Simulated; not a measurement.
# S4GaInCd, r2SCAN: a self-consistent calculation at fixed positions

Program: an electronic-structure code (development build), plane waves with its own PAW datasets. The cell is a slab in vacuum. It was generated, and needn't be a real material.

## Input

Lengths are in Å, energies in eV and positions fractional. Keys for the starting density, mixing and convergence are left out.

```yaml
crystal:
  lattice:
    - [3.862963, 0.0, 0.0]
    - [-1.943238, 3.346181, 0.0]
    - [0.0, 0.0, 22.939107]
  atoms:
    - { symbol: S, position: [0.994505, 0.946086, 0.081569] }
    - { symbol: S, position: [0.300788, 0.647815, 0.498053] }
    - { symbol: Ga, position: [0.329039, 0.677887, 0.04788] }
    - { symbol: In, position: [0.3217, 0.66426, 0.336385] }
    - { symbol: Cd, position: [0.971225, 0.980192, 0.188626] }
    - { symbol: S, position: [0.648834, 0.303494, 0.3986] }
    - { symbol: S, position: [0.312403, 0.645262, 0.2279] }
kpoints:
  mp_grid: { grid: [5, 5, 1], shift: [0.0, 0.0, 0.0] }
magnetization:
  spin_polarized: false
scf:
  occupations: { method: fermi_dirac }
  lower_state_search: "off"
hamiltonian:
  pseudopotentials: { kind: paw }
  xc: r2scan
basis:
  ecutwfc: 500
```

## Result

- Free energy: -21292.2990 eV per cell, -3041.7570 eV per atom (its zero depends on the PAW datasets)
- Energy extrapolated to zero smearing: -21292.1966 eV per cell
- Valence electrons: 70
- k-points at the start of the run: 13
- Spin: not polarised

Electrons near each atom are the smooth valence density's integral over a sphere (radii in Å: S 1.32, Ga 1.40, In 1.40, Cd 1.40). The spheres may overlap, only waves up to 11 Å⁻¹ are summed, and the values aren't ionic charges.

| Atom | Electrons |
|---|---|
| S 1 | 5.52 |
| S 2 | 4.73 |
| Ga 3 | 12.09 |
| In 4 | 11.39 |
| Cd 5 | 18.98 |
| S 6 | 5.11 |
| S 7 | 5.57 |

Long-wave Fourier components of the smooth valence density, as its integral over the cell times exp(-iG·r), in electrons:

| h k l | d, Å | Re | Im |
|---|---|---|---|
| 0 0 1 | 22.939 | 8.39 | -45.5 |
| 0 0 2 | 11.470 | -4.40 | -10.5 |
| 0 0 3 | 7.646 | -3.35 | -8.24 |
| 0 0 4 | 5.735 | 1.17 | -0.80 |
| 0 0 5 | 4.588 | 11.4 | -1.58 |
| 0 0 6 | 3.823 | 11.7 | -27.2 |
| 1 -1 0 | 3.351 | 2.30 | 17.2 |
| 0 1 0 | 3.346 | 4.07 | 20.4 |
| 1 0 0 | 3.341 | 5.18 | -16.4 |
| 1 -1 1 | 3.316 | 17.4 | -3.26 |
| 1 -1 -1 | 3.316 | -1.81 | 10.0 |
| 0 1 1 | 3.311 | 19.7 | -0.82 |
| 0 1 -1 | 3.311 | -3.12 | 13.7 |
| 1 0 1 | 3.306 | -0.10 | -10.6 |

This state isn't known to be the ground state.
